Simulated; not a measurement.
# Ta3B4, r2SCAN: a self-consistent calculation at fixed positions

Program: an electronic-structure code (development build), plane waves with its own PAW datasets. The cell is strained, with displaced atoms. It was generated, and needn't be a real material.

## Input

Lengths are in Å, energies in eV and positions fractional. Keys for the starting density, mixing and convergence are left out.

```yaml
crystal:
  lattice:
    - [-0.028534, -0.035304, 3.105197]
    - [3.306696, 0.039873, -0.029993]
    - [1.752451, 7.035976, -1.646549]
  atoms:
    - { symbol: Ta, position: [0.50964, 0.027027, 5.9e-05] }
    - { symbol: B, position: [0.356902, 0.640017, 0.742112] }
    - { symbol: B, position: [0.639692, 0.373875, 0.258848] }
    - { symbol: Ta, position: [0.150178, 0.814277, 0.352925] }
    - { symbol: Ta, position: [0.80642, 0.172899, 0.652058] }
    - { symbol: B, position: [0.962892, 0.537708, 0.900353] }
    - { symbol: B, position: [0.067671, 0.448719, 0.107955] }
kpoints:
  mp_grid: { grid: [6, 6, 3], shift: [0.0, 0.0, 0.0] }
magnetization:
  spin_polarized: false
scf:
  occupations: { method: gaussian, width: 0.2274 }
  lower_state_search: "off"
hamiltonian:
  pseudopotentials: { kind: paw }
  xc: r2scan
basis:
  ecutwfc: 500
```

## Result

- Free energy: -30463.2016 eV per cell, -4351.8859 eV per atom (its zero depends on the PAW datasets)
- Energy extrapolated to zero smearing: -30463.1712 eV per cell
- Valence electrons: 51
- k-points at the start of the run: 56
- Spin: not polarised

Electrons near each atom are the smooth valence density's integral over a sphere (radii in Å: Ta 1.40, B 1.15). The spheres may overlap, only waves up to 11 Å⁻¹ are summed, and the values aren't ionic charges.

| Atom | Electrons |
|---|---|
| Ta 1 | 11.81 |
| B 2 | 3.24 |
| B 3 | 3.26 |
| Ta 4 | 11.52 |
| Ta 5 | 11.51 |
| B 6 | 3.80 |
| B 7 | 3.80 |

Long-wave Fourier components of the smooth valence density, as the integral over the cell of the density times exp(-iG·r), in electrons:

| h k l | d, Å | Re | Im |
|---|---|---|---|
| 0 0 1 | 6.995 | 1.79 | 0.10 |
| 0 0 2 | 3.498 | 0.51 | 0.12 |
| 0 1 1 | 3.234 | 8.81 | -1.02 |
| 0 1 0 | 3.200 | 8.08 | -1.02 |
| 1 0 -1 | 3.045 | -0.31 | 1.07 |
| 1 0 0 | 3.016 | 0.55 | 0.99 |
| 0 1 2 | 2.728 | -5.33 | -1.22 |
| 0 1 -1 | 2.667 | -5.17 | -1.81 |
| 1 0 -2 | 2.611 | -13.2 | -1.53 |
| 1 0 1 | 2.558 | -12.7 | -1.10 |
| 0 0 3 | 2.332 | 13.0 | -0.36 |
| 1 -1 -1 | 2.283 | 4.16 | 0.79 |
| 1 1 0 | 2.243 | 4.01 | 2.52 |
| 1 -1 -2 | 2.192 | -9.99 | -0.94 |

This state isn't known to be the ground state.
